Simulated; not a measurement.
# CoRe, PBE: a self-consistent calculation at fixed positions

Program: an electronic-structure code (development build), plane waves with its own PAW datasets. The cell is a known structure type with other elements put in, at an estimated volume. It was generated, and needn't be a real material.

## Input

Lengths are in Å, energies in eV and positions fractional. Keys for the starting density, mixing and convergence are left out.

```yaml
crystal:
  lattice:
    - [2.917712, 0.0, 0.0]
    - [0.0, 2.917712, 0.0]
    - [0.0, 0.0, 2.917712]
  atoms:
    - { symbol: Co, position: [0.0, 0.0, 0.0], spin: 3, spin_axis: [0.66406, 0.66448, 0.34277] }
    - { symbol: Re, position: [0.5, 0.5, 0.5], spin: 2, spin_axis: [0.40024, 0.67341, -0.62155] }
kpoints:
  mp_grid: { grid: [6, 6, 6], shift: [0.0, 0.0, 0.0] }
magnetization:
  noncollinear: true
  spin_orbit: false
scf:
  occupations: { method: fermi_dirac, width: 0.013 }
hamiltonian:
  pseudopotentials: { kind: paw }
  xc: pbe
basis:
  ecutwfc: 420
```

## Result

- Free energy: -15993.5290 eV per cell, -7996.7645 eV per atom (its zero depends on the PAW datasets)
- Energy extrapolated to zero smearing: -15993.5273 eV per cell
- Valence electrons: 32
- k-points at the start of the run: 20
- Spin: spinor wavefunctions
- Total spin moment of the cell: about (1.2, 1.3, 0.5) μB

Electrons near each atom are the smooth valence density's integral over a sphere (radii in Å: Co 1.39, Re 1.40). The spheres may overlap, only waves up to 11 Å⁻¹ are summed, and the values aren't ionic charges. The spin moments are the program's own, under a smooth weight round each atom that overlaps its neighbours', so an atom can show some of a neighbour's spin and they needn't add up to the total.

| Atom | Electrons | Spin moment (x, y, z), μB |
|---|---|---|
| Co 1 | 17.43 | 0.92, 0.96, 0.36 |
| Re 2 | 14.06 | 0.25, 0.26, 0.10 |

Long-wave Fourier components of the smooth valence density, as its integral over the cell times exp(-iG·r), in electrons:

| h k l | d, Å | Re | Im |
|---|---|---|---|
| 0 0 1 | 2.918 | 4.44 | 0.00 |
| 0 1 0 | 2.918 | 4.44 | 0.00 |
| 1 0 0 | 2.918 | 4.44 | 0.00 |
| 0 1 1 | 2.063 | 14.5 | 0.00 |
| 0 1 -1 | 2.063 | 14.5 | 0.00 |
| 1 0 1 | 2.063 | 14.5 | 0.00 |
| 1 0 -1 | 2.063 | 14.5 | 0.00 |
| 1 1 0 | 2.063 | 14.5 | 0.00 |
| 1 -1 0 | 2.063 | 14.5 | 0.00 |
| 1 1 1 | 1.685 | 4.93 | 0.00 |
| 1 1 -1 | 1.685 | 4.93 | 0.00 |
| 1 -1 1 | 1.685 | 4.93 | 0.00 |
| 1 -1 -1 | 1.685 | 4.93 | 0.00 |
| 0 0 2 | 1.459 | 8.90 | 0.00 |

This state isn't known to be the ground state.
